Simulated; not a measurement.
# KF2Yb, r2SCAN with spin-orbit coupling: a self-consistent calculation at fixed positions

Program: an electronic-structure code (development build), plane waves with its own PAW datasets. The cell is a known structure type with other elements put in, then strained and with its atoms displaced. It was generated, and needn't be a real material.

## Input

Lengths are in Å, energies in eV and positions fractional. Keys for the starting density, mixing and convergence are left out.

```yaml
crystal:
  lattice:
    - [3.46139, 0.029996, 0.015478]
    - [-1.704718, 3.008075, -0.040714]
    - [0.010629, -2.08413, 6.178074]
  atoms:
    - { symbol: K, position: [0.001635, 0.976531, 0.984482] }
    - { symbol: F, position: [0.242275, 0.544708, 0.730018] }
    - { symbol: F, position: [0.744257, 0.474745, 0.293026] }
    - { symbol: Yb, position: [0.458986, 0.945404, 0.511278], spin: 1, spin_axis: [0.65989, -0.27882, -0.69771] }
kpoints:
  mp_grid: { grid: [6, 6, 3], shift: [0.0, 0.0, 0.5] }
magnetization:
  noncollinear: true
  spin_orbit: true
scf:
  occupations: { method: cold, width: 0.015 }
hamiltonian:
  pseudopotentials: { kind: paw_fr }
  xc: r2scan
basis:
  ecutwfc: 500
```

## Result

- Free energy: -16947.1798 eV per cell, -4236.7949 eV per atom (its zero depends on the PAW datasets)
- Energy extrapolated to zero smearing: -16947.1798 eV per cell
- Valence electrons: 47
- k-points at the start of the run: 108
- Spin: spinor wavefunctions, with every site's spin moment under 0.01 μB

Electrons near each atom are the smooth valence density's integral over a sphere (radii in Å: K 1.40, F 0.96, Yb 1.40). The spheres may overlap, only waves up to 11 Å⁻¹ are summed, and the values aren't ionic charges.

| Atom | Electrons |
|---|---|
| K 1 | 7.98 |
| F 2 | 6.78 |
| F 3 | 6.74 |
| Yb 4 | 22.26 |

Long-wave Fourier components of the smooth valence density, as its integral over the cell times exp(-iG·r), in electrons:

| h k l | d, Å | Re | Im |
|---|---|---|---|
| 0 0 1 | 6.155 | -16.6 | 2.44 |
| 0 0 2 | 3.077 | 11.5 | 0.08 |
| 0 1 -1 | 2.993 | -5.61 | -6.35 |
| 1 0 0 | 2.985 | -10.8 | -4.22 |
| 1 -1 0 | 2.934 | -13.7 | 0.35 |
| 1 0 -1 | 2.878 | 9.58 | 3.47 |
| 0 1 0 | 2.853 | 9.50 | 6.75 |
| 1 -1 1 | 2.853 | 10.9 | -3.08 |
| 0 1 -2 | 2.555 | 25.6 | 7.43 |
| 1 0 1 | 2.527 | 28.4 | 2.80 |
| 1 -1 -1 | 2.483 | 28.2 | 0.47 |
| 1 0 -2 | 2.344 | -5.67 | -5.53 |
| 1 -1 2 | 2.341 | -4.34 | 3.04 |
| 0 1 1 | 2.314 | -9.96 | -2.78 |

This state isn't known to be the ground state.
